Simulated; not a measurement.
# K2CdZnSb2, r2SCAN: a self-consistent calculation at fixed positions

Program: an electronic-structure code (development build), plane waves with its own PAW datasets. The cell is a crystal's, with a point defect. It was generated, and needn't be a real material.

## Input

Lengths are in Å, energies in eV and positions fractional. Keys for the starting density, mixing and convergence are left out.

```yaml
crystal:
  lattice:
    - [4.638402, -0.01578, -0.009782]
    - [-2.332867, 3.978061, 0.019026]
    - [-0.022624, 0.037747, 10.680473]
  atoms:
    - { symbol: K, position: [0.00925, 0.994952, 0.006114] }
    - { symbol: K, position: [0.993951, 0.997182, 0.50007] }
    - { symbol: Cd, position: [0.329151, 0.666089, 0.749931] }
    - { symbol: Zn, position: [0.667674, 0.34508, 0.250302] }
    - { symbol: Sb, position: [0.342593, 0.665245, 0.252447] }
    - { symbol: Sb, position: [0.67697, 0.353541, 0.754193] }
kpoints:
  mp_grid: { grid: [5, 5, 2], shift: [0.0, 0.0, 0.0] }
magnetization:
  spin_polarized: false
scf:
  occupations: { method: fermi_dirac, width: 0.109 }
  lower_state_search: "off"
hamiltonian:
  pseudopotentials: { kind: paw }
  xc: r2scan
basis:
  ecutwfc: 500
```

## Result

- Free energy: -27679.8916 eV per cell, -4613.3153 eV per atom (its zero depends on the PAW datasets)
- Energy extrapolated to zero smearing: -27679.8869 eV per cell
- Valence electrons: 80
- k-points at the start of the run: 26
- Spin: not polarised

Electrons near each atom are the smooth valence density's integral over a sphere (radii in Å: K 1.40, Cd 1.40, Zn 1.40, Sb 1.40). The spheres may overlap, only waves up to 11 Å⁻¹ are summed, and the values aren't ionic charges.

| Atom | Electrons |
|---|---|
| K 1 | 7.83 |
| K 2 | 7.83 |
| Cd 3 | 18.91 |
| Zn 4 | 11.17 |
| Sb 5 | 13.21 |
| Sb 6 | 13.30 |

Long-wave Fourier components of the smooth valence density, as its integral over the cell times exp(-iG·r), in electrons:

| h k l | d, Å | Re | Im |
|---|---|---|---|
| 0 0 1 | 10.680 | 0.12 | 7.37 |
| 0 0 2 | 5.340 | -38.7 | 0.51 |
| 1 -1 0 | 4.017 | -9.75 | 4.40 |
| 1 0 0 | 3.993 | -10.7 | -4.89 |
| 0 1 0 | 3.970 | -13.1 | 6.63 |
| 1 -1 -1 | 3.769 | 2.45 | 3.04 |
| 1 -1 1 | 3.751 | -2.61 | -5.12 |
| 1 0 -1 | 3.740 | -3.30 | 1.55 |
| 1 0 1 | 3.740 | 3.23 | -1.95 |
| 0 1 1 | 3.730 | -3.53 | -3.93 |
| 0 1 -1 | 3.713 | 3.39 | 3.38 |
| 0 0 3 | 3.560 | -0.29 | -6.37 |
| 1 -1 -2 | 3.221 | 30.0 | -3.80 |
| 1 -1 2 | 3.199 | 30.2 | -5.31 |

This state isn't known to be the ground state.
